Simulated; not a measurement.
# Mg2Sb2Ba, r2SCAN: a self-consistent calculation at fixed positions

Program: an electronic-structure code (development build), plane waves with its own PAW datasets. The cell is disordered. It was generated, and needn't be a real material.

## Input

Lengths are in Å, energies in eV and positions fractional. Keys for the starting density, mixing and convergence are left out.

```yaml
crystal:
  lattice:
    - [5.719251, 1.284624, 0.36515]
    - [-1.052035, 4.456656, -0.291323]
    - [-0.175821, 0.406484, 6.637134]
  atoms:
    - { symbol: Mg, position: [0.351752, 0.989476, 0.703655] }
    - { symbol: Mg, position: [0.236161, 0.488604, 0.002876] }
    - { symbol: Sb, position: [0.911998, 0.723523, 0.556868] }
    - { symbol: Sb, position: [0.469492, 0.477934, 0.403171] }
    - { symbol: Ba, position: [0.770354, 0.982058, 0.07225] }
kpoints:
  mp_grid: { grid: [3, 4, 3], shift: [0.5, 0.0, 0.0] }
magnetization:
  spin_polarized: false
scf:
  occupations: { method: fermi_dirac, width: 0.0245 }
  lower_state_search: "off"
hamiltonian:
  pseudopotentials: { kind: paw }
  xc: r2scan
basis:
  ecutwfc: 500
```

## Result

- Free energy: -22816.2324 eV per cell, -4563.2465 eV per atom (its zero depends on the PAW datasets)
- Energy extrapolated to zero smearing: -22816.2299 eV per cell
- Valence electrons: 60
- k-points at the start of the run: 19
- Spin: not polarised

Electrons near each atom are the smooth valence density's integral over a sphere (radii in Å: Mg 1.40, Sb 1.40, Ba 1.40). The spheres may overlap, only waves up to 11 Å⁻¹ are summed, and the values aren't ionic charges.

| Atom | Electrons |
|---|---|
| Mg 1 | 8.77 |
| Mg 2 | 8.77 |
| Sb 3 | 12.98 |
| Sb 4 | 13.06 |
| Ba 5 | 7.35 |

Long-wave Fourier components of the smooth valence density, as its integral over the cell times exp(-iG·r), in electrons:

| h k l | d, Å | Re | Im |
|---|---|---|---|
| 0 0 1 | 6.644 | -10.1 | 2.22 |
| 1 0 0 | 5.865 | -5.26 | -4.53 |
| 0 1 0 | 4.588 | -7.55 | 10.5 |
| 1 0 1 | 4.510 | 8.15 | -0.08 |
| 1 0 -1 | 4.292 | -2.39 | -9.98 |
| 0 1 1 | 3.780 | -0.11 | 2.05 |
| 0 1 -1 | 3.770 | 9.20 | -19.3 |
| 1 -1 0 | 3.640 | 10.1 | -2.73 |
| 1 1 0 | 3.588 | -2.33 | 16.5 |
| 0 0 2 | 3.322 | 14.2 | -4.59 |
| 1 -1 1 | 3.232 | 1.46 | 10.8 |
| 1 1 1 | 3.201 | 5.37 | -7.82 |
| 1 -1 -1 | 3.155 | -19.0 | 28.4 |
| 1 1 -1 | 3.115 | -8.27 | 13.9 |

This state isn't known to be the ground state.
